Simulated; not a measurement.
# Ru2F5, PBE: a self-consistent calculation at fixed positions

Program: an electronic-structure code (development build), plane waves with its own PAW datasets. The cell is a crystal's, with a point defect. It was generated, and needn't be a real material.

## Input

Lengths are in Å, energies in eV and positions fractional. Keys for the starting density, mixing and convergence are left out.

```yaml
crystal:
  lattice:
    - [0.008009, -2.790492, 4.135322]
    - [2.270514, -1.617397, -4.133395]
    - [3.139211, 1.620884, 4.14632]
  atoms:
    - { symbol: Ru, position: [0.003049, 0.996706, 0.006772] }
    - { symbol: Ru, position: [0.486313, 0.497853, 0.506748] }
    - { symbol: F, position: [0.403212, 0.895301, 0.749693] }
    - { symbol: F, position: [0.110951, 0.251924, 0.755083] }
    - { symbol: F, position: [0.768438, 0.590073, 0.72977] }
    - { symbol: F, position: [0.908458, 0.746944, 0.2387] }
    - { symbol: F, position: [0.259741, 0.408151, 0.246862] }
kpoints:
  mp_grid: { grid: [5, 5, 4], shift: [0.5, 0.5, 0.0] }
magnetization:
  spin_polarized: false
scf:
  occupations: { method: fermi_dirac, width: 0.0108 }
  lower_state_search: "off"
hamiltonian:
  pseudopotentials: { kind: paw }
  xc: pbe
basis:
  ecutwfc: 420
```

## Result

- Free energy: -15793.0451 eV per cell, -2256.1493 eV per atom (its zero depends on the PAW datasets)
- Energy extrapolated to zero smearing: -15793.0426 eV per cell
- Valence electrons: 67
- k-points at the start of the run: 51
- Spin: not polarised

Electrons near each atom are the smooth valence density's integral over a sphere (radii in Å: Ru 1.40, F 0.96). The spheres may overlap, only waves up to 11 Å⁻¹ are summed, and the values aren't ionic charges.

| Atom | Electrons |
|---|---|
| Ru 1 | 15.31 |
| Ru 2 | 15.36 |
| F 3 | 6.73 |
| F 4 | 6.74 |
| F 5 | 6.70 |
| F 6 | 6.73 |
| F 7 | 6.73 |

Long-wave Fourier components of the smooth valence density, as its integral over the cell times exp(-iG·r), in electrons:

| h k l | d, Å | Re | Im |
|---|---|---|---|
| 0 0 1 | 4.598 | -0.03 | 6.31 |
| 1 -1 1 | 4.138 | 0.24 | -7.27 |
| 1 0 0 | 4.105 | 5.24 | -5.35 |
| 0 1 0 | 4.103 | -5.71 | 3.79 |
| 1 0 1 | 3.659 | 21.0 | -5.22 |
| 0 1 -1 | 3.657 | 20.7 | -3.69 |
| 1 -1 0 | 3.651 | 29.1 | -0.38 |
| 1 -1 2 | 2.707 | 9.42 | -1.58 |
| 1 0 -1 | 2.686 | 18.7 | 4.36 |
| 0 1 1 | 2.686 | 19.3 | 3.45 |
| 2 -1 1 | 2.494 | 5.55 | 5.09 |
| 1 -2 1 | 2.493 | 3.12 | -4.02 |
| 1 1 0 | 2.481 | 3.15 | -3.03 |
| 1 0 2 | 2.327 | -2.32 | 2.05 |

This state isn't known to be the ground state.
